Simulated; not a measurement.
# ReTi, r2SCAN: a self-consistent calculation at fixed positions

Program: an electronic-structure code (development build), plane waves with its own PAW datasets. The cell matches entry 1523516 of the Crystallography Open Database, at 1.026 times its volume per atom.

## Input

Lengths are in Å, energies in eV and positions fractional. Keys for the starting density, mixing and convergence are left out.

```yaml
crystal:
  lattice:
    - [3.144616, 0.0, 0.0]
    - [0.0, 3.144616, 0.0]
    - [0.0, 0.0, 3.144616]
  atoms:
    - { symbol: Re, position: [0.0, 0.0, 0.0] }
    - { symbol: Ti, position: [0.5, 0.5, 0.5] }
kpoints:
  mp_grid: { grid: [6, 6, 6], shift: [0.0, 0.0, 0.0] }
magnetization:
  spin_polarized: false
scf:
  occupations: { method: fermi_dirac, width: 0.0487 }
  lower_state_search: "off"
hamiltonian:
  pseudopotentials: { kind: paw }
  xc: r2scan
basis:
  ecutwfc: 500
```

## Result

- Free energy: -13386.0611 eV per cell, -6693.0305 eV per atom (its zero depends on the PAW datasets)
- Energy extrapolated to zero smearing: -13386.0555 eV per cell
- Valence electrons: 27
- k-points at the start of the run: 20
- Spin: not polarised

Electrons near each atom are the smooth valence density's integral over a sphere (radii in Å: Re 1.40, Ti 1.40). The spheres may overlap, only waves up to 11 Å⁻¹ are summed, and the values aren't ionic charges.

| Atom | Electrons |
|---|---|
| Re 1 | 13.71 |
| Ti 2 | 11.21 |

Long-wave Fourier components of the smooth valence density, as its integral over the cell times exp(-iG·r), in electrons:

| h k l | d, Å | Re | Im |
|---|---|---|---|
| 0 0 1 | 3.145 | 1.10 | 0.00 |
| 0 1 0 | 3.145 | 1.10 | 0.00 |
| 1 0 0 | 3.145 | 1.10 | 0.00 |
| 0 1 1 | 2.224 | 10.9 | 0.00 |
| 0 1 -1 | 2.224 | 10.9 | 0.00 |
| 1 0 1 | 2.224 | 10.9 | 0.00 |
| 1 0 -1 | 2.224 | 10.9 | 0.00 |
| 1 1 0 | 2.224 | 10.9 | 0.00 |
| 1 -1 0 | 2.224 | 10.9 | 0.00 |
| 1 1 1 | 1.815 | -0.48 | 0.00 |
| 1 1 -1 | 1.815 | -0.48 | 0.00 |
| 1 -1 1 | 1.815 | -0.48 | 0.00 |
| 1 -1 -1 | 1.815 | -0.48 | 0.00 |
| 0 0 2 | 1.572 | 5.84 | 0.00 |

This state isn't known to be the ground state.
